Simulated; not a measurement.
# Sm, PBE: a self-consistent calculation at fixed positions

Program: an electronic-structure code (development build), plane waves with its own PAW datasets. The cell is a known structure type with other elements put in, at an estimated volume. It was generated, and needn't be a real material.

## Input

Lengths are in Å, energies in eV and positions fractional. Keys for the starting density, mixing and convergence are left out.

```yaml
crystal:
  lattice:
    - [-2.018558, 2.018558, 2.018558]
    - [2.018558, -2.018558, 2.018558]
    - [2.018558, 2.018558, -2.018558]
  atoms:
    - { symbol: Sm, position: [0.0, 0.0, 0.0] }
kpoints:
  mp_grid: { grid: [6, 6, 6], shift: [0.0, 0.0, 0.0] }
magnetization:
  spin_polarized: false
scf:
  occupations: { method: fermi_dirac }
  lower_state_search: "off"
hamiltonian:
  pseudopotentials: { kind: paw }
  xc: pbe
basis:
  ecutwfc: 420
```

## Result

- Free energy: -8240.0166 eV per cell, -8240.0166 eV per atom (its zero depends on the PAW datasets)
- Energy extrapolated to zero smearing: -8239.6554 eV per cell
- Valence electrons: 16
- k-points at the start of the run: 16
- Spin: not polarised

Electrons near each atom are the smooth valence density's integral over a sphere (radii in Å: Sm 1.40). The spheres may overlap, only waves up to 11 Å⁻¹ are summed, and the values aren't ionic charges.

| Atom | Electrons |
|---|---|
| Sm 1 | 13.74 |

Long-wave Fourier components of the smooth valence density, as its integral over the cell times exp(-iG·r), in electrons:

| h k l | d, Å | Re | Im |
|---|---|---|---|
| 0 0 1 | 2.855 | 8.21 | 0.00 |
| 0 1 0 | 2.855 | 8.21 | 0.00 |
| 0 1 -1 | 2.855 | 8.21 | 0.00 |
| 1 0 0 | 2.855 | 8.21 | 0.00 |
| 1 0 -1 | 2.855 | 8.21 | 0.00 |
| 1 -1 0 | 2.855 | 8.21 | 0.00 |
| 1 1 -1 | 2.019 | 5.29 | 0.00 |
| 1 -1 1 | 2.019 | 5.29 | 0.00 |
| 1 -1 -1 | 2.019 | 5.29 | 0.00 |
| 0 1 1 | 1.648 | 3.39 | 0.00 |
| 0 1 -2 | 1.648 | 3.39 | 0.00 |
| 0 2 -1 | 1.648 | 3.39 | 0.00 |
| 1 0 1 | 1.648 | 3.39 | 0.00 |
| 1 0 -2 | 1.648 | 3.39 | 0.00 |

This state isn't known to be the ground state.
